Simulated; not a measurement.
# Ba2Ni2F8, r2SCAN: a self-consistent calculation at fixed positions

Program: an electronic-structure code (development build), plane waves with its own PAW datasets. The cell matches entry 4103705 of the Crystallography Open Database, at 0.967 times its volume per atom.

## Input

Lengths are in Å, energies in eV and positions fractional. Keys for the starting density, mixing and convergence are left out.

```yaml
crystal:
  lattice:
    - [2.05660256, 7.16604176, 0.0]
    - [2.05660256, -7.16604176, 0.0]
    - [0.0, 0.0, -5.74371203]
  atoms:
    - { symbol: Ba, position: [0.14581, 0.85419, 0.24417] }
    - { symbol: Ba, position: [0.85419, 0.14581, 0.74417] }
    - { symbol: Ni, position: [0.41216, 0.58784, 0.2805] }
    - { symbol: Ni, position: [0.58784, 0.41216, 0.7805] }
    - { symbol: F, position: [0.302, 0.698, 0.4826] }
    - { symbol: F, position: [0.698, 0.302, 0.9826] }
    - { symbol: F, position: [0.3329, 0.6671, 0.0107] }
    - { symbol: F, position: [0.6671, 0.3329, 0.5107] }
    - { symbol: F, position: [0.5243, 0.4757, 0.0939] }
    - { symbol: F, position: [0.4757, 0.5243, 0.5939] }
    - { symbol: F, position: [0.9202, 0.0798, 0.2853] }
    - { symbol: F, position: [0.0798, 0.9202, 0.7853] }
kpoints:
  mp_grid: { grid: [5, 5, 3], shift: [0.5, 0.5, 0.5] }
magnetization:
  spin_polarized: false
scf:
  occupations: { method: fermi_dirac, width: 0.0586 }
  lower_state_search: "off"
hamiltonian:
  pseudopotentials: { kind: paw }
  xc: r2scan
basis:
  ecutwfc: 500
```

## Result

- Free energy: -30109.9791 eV per cell, -2509.1649 eV per atom (its zero depends on the PAW datasets)
- Energy extrapolated to zero smearing: -30109.9446 eV per cell
- Valence electrons: 112
- k-points at the start of the run: 18
- Spin: not polarised

Electrons near each atom are the smooth valence density's integral over a sphere (radii in Å: Ba 1.40, Ni 1.38, F 0.96). The spheres may overlap, only waves up to 11 Å⁻¹ are summed, and the values aren't ionic charges.

| Atom | Electrons |
|---|---|
| Ba 1 | 7.33 |
| Ba 2 | 7.33 |
| Ni 3 | 17.87 |
| Ni 4 | 17.87 |
| F 5 | 6.76 |
| F 6 | 6.76 |
| F 7 | 6.76 |
| F 8 | 6.76 |
| F 9 | 6.74 |
| F 10 | 6.74 |
| F 11 | 6.72 |
| F 12 | 6.72 |

Long-wave Fourier components of the smooth valence density, as its integral over the cell times exp(-iG·r), in electrons:

| h k l | d, Å | Re | Im |
|---|---|---|---|
| 1 -1 0 | 7.166 | 13.6 | 0.00 |
| 1 -1 1 | 4.482 | 25.8 | -7.94 |
| 1 -1 -1 | 4.482 | -25.8 | -7.94 |
| 0 1 0 | 3.954 | -30.6 | 0.00 |
| 1 0 0 | 3.954 | -30.6 | 0.00 |
| 2 -2 0 | 3.583 | -23.2 | 0.00 |
| 0 1 1 | 3.257 | 16.1 | -3.65 |
| 0 1 -1 | 3.257 | -16.1 | -3.65 |
| 1 0 1 | 3.257 | -16.1 | 3.65 |
| 1 0 -1 | 3.257 | 16.1 | 3.65 |
| 1 -2 0 | 3.117 | 6.86 | 0.00 |
| 2 -1 0 | 3.117 | 6.86 | 0.00 |
| 2 -2 1 | 3.040 | 29.4 | -10.6 |
| 2 -2 -1 | 3.040 | -29.4 | -10.6 |

This state isn't known to be the ground state.
